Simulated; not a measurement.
# IrPb2Li, PBE0: a self-consistent calculation at fixed positions

Program: an electronic-structure code (development build), plane waves with its own PAW datasets. The cell is a known structure type with other elements put in, then strained and with its atoms displaced. It was generated, and needn't be a real material.

## Input

Lengths are in Å, energies in eV and positions fractional. Keys for the starting density, mixing and convergence are left out.

```yaml
crystal:
  lattice:
    - [-0.009489, 3.534013, 3.535321]
    - [3.550424, -0.008457, 3.534289]
    - [3.559358, 3.541915, -0.017391]
  atoms:
    - { symbol: Ir, position: [0.522002, 0.553293, 0.479248] }
    - { symbol: Pb, position: [0.164725, 0.223859, 0.336578] }
    - { symbol: Pb, position: [0.753468, 0.756401, 0.757345] }
    - { symbol: Li, position: [0.070647, 0.981383, 0.952932] }
kpoints:
  mp_grid: { grid: [3, 3, 3], shift: [0, 0, 0] }
magnetization:
  spin_polarized: false
scf:
  occupations: { method: fermi_dirac }
hamiltonian:
  pseudopotentials: { kind: paw }
  xc: pbe0
basis:
  ecutwfc: 420
```

## Result

The hybrid ran on the mesh above. Its free energy and density were then corrected to a 5×5×5 mesh, by adding the change that a PBE run showed between the two meshes.

- Free energy: -35952.1106 eV per cell, -8988.0276 eV per atom (its zero depends on the PAW datasets)
- Valence electrons: 48
- k-points at the start of the run: 14
- Spin: not polarised

Electrons near each atom are the smooth valence density's integral over a sphere (radii in Å: Ir 1.40, Pb 1.40, Li 1.40). The spheres may overlap, only waves up to 11 Å⁻¹ are summed, and the values aren't ionic charges.

| Atom | Electrons |
|---|---|
| Ir 1 | 15.80 |
| Pb 2 | 12.09 |
| Pb 3 | 12.00 |
| Li 4 | 2.63 |

Long-wave Fourier components of the smooth valence density, as its integral over the cell times exp(-iG·r), in electrons:

| h k l | d, Å | Re | Im |
|---|---|---|---|
| 0 0 1 | 4.111 | -15.2 | 0.36 |
| 1 0 0 | 4.098 | -5.57 | 2.19 |
| 0 1 0 | 4.097 | -7.94 | 4.58 |
| 1 1 1 | 4.084 | -12.4 | 4.17 |
| 0 1 1 | 3.560 | -3.70 | 2.47 |
| 1 1 0 | 3.543 | -3.27 | -11.0 |
| 1 0 1 | 3.542 | -3.92 | 0.29 |
| 1 0 -1 | 2.518 | 17.9 | 2.19 |
| 1 -1 0 | 2.511 | 21.0 | 2.97 |
| 0 1 -1 | 2.511 | 19.4 | 0.03 |
| 1 1 2 | 2.511 | 21.1 | -4.50 |
| 1 2 1 | 2.505 | 19.5 | -3.91 |
| 2 1 1 | 2.499 | 19.1 | -1.46 |
| 0 1 2 | 2.148 | -2.01 | -0.41 |

This state isn't known to be the ground state.
